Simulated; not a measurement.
# NLa6, PBEsol: a self-consistent calculation at fixed positions

Program: an electronic-structure code (development build), plane waves with its own PAW datasets. The system is an isolated atom, molecule or cluster in a periodic box.

## Input

Lengths are in Å, energies in eV and positions fractional. Keys for the starting density, mixing and convergence are left out.

```yaml
crystal:
  lattice:
    - [13.861766, 0.0, 0.0]
    - [0.0, 13.861766, 0.0]
    - [0.0, 0.0, 13.861766]
  atoms:
    - { symbol: "N", position: [0.5, 0.5, 0.5] }
    - { symbol: La, position: [0.5, 0.5, 0.314030224] }
    - { symbol: La, position: [0.5, 0.314030224, 0.5] }
    - { symbol: La, position: [0.685969776, 0.5, 0.5] }
    - { symbol: La, position: [0.314030224, 0.5, 0.5] }
    - { symbol: La, position: [0.5, 0.685969776, 0.5] }
    - { symbol: La, position: [0.5, 0.5, 0.685969776] }
kpoints:
  mp_grid: { grid: [1, 1, 1], shift: [0.0, 0.0, 0.0] }
magnetization:
  spin_polarized: true
scf:
  occupations: { method: fermi_dirac, width: 0.0176 }
hamiltonian:
  pseudopotentials: { kind: paw }
  xc: pbesol
basis:
  ecutwfc: 420
```

## Result

- Free energy: -37337.1740 eV per cell, -5333.8820 eV per atom (its zero depends on the PAW datasets)
- Energy extrapolated to zero smearing: -37337.1734 eV per cell
- Valence electrons: 71
- k-points at the start of the run: 1 (the crystal's symmetry wasn't imposed)
- Spin: collinear
- Total spin moment of the cell: about 5.0 μB

Electrons near each atom are the smooth valence density's integral over a sphere (radii in Å: N 1.02, La 1.40). The spheres may overlap, only waves up to 11 Å⁻¹ are summed, and the values aren't ionic charges. The spin moments are the program's own, from other spheres that don't overlap.

| Atom | Electrons | Spin moment, μB |
|---|---|---|
| N 1 | 4.67 | -0.01 |
| La 2 | 8.21 | 0.05 |
| La 3 | 8.20 | 0.00 |
| La 4 | 8.22 | 0.20 |
| La 5 | 8.21 | 0.05 |
| La 6 | 8.24 | 0.28 |
| La 7 | 8.22 | 0.21 |

Long-wave Fourier components of the smooth valence density, as its integral over the cell times exp(-iG·r), in electrons:

| h k l | d, Å | Re | Im |
|---|---|---|---|
| 0 0 1 | 13.862 | -54.6 | 0.01 |
| 0 1 0 | 13.862 | -54.7 | 0.00 |
| 1 0 0 | 13.862 | -54.6 | 0.01 |
| 0 1 1 | 9.802 | 40.3 | 0.06 |
| 0 1 -1 | 9.802 | 40.2 | 0.01 |
| 1 0 1 | 9.802 | 40.2 | 0.02 |
| 1 0 -1 | 9.802 | 40.3 | 0.00 |
| 1 1 0 | 9.802 | 40.3 | 0.06 |
| 1 -1 0 | 9.802 | 40.2 | -0.01 |
| 1 1 1 | 8.003 | -27.4 | -0.14 |
| 1 1 -1 | 8.003 | -27.4 | -0.06 |
| 1 -1 1 | 8.003 | -27.4 | 0.01 |
| 1 -1 -1 | 8.003 | -27.4 | 0.06 |
| 0 0 2 | 6.931 | 27.3 | -0.02 |

This state isn't known to be the ground state.
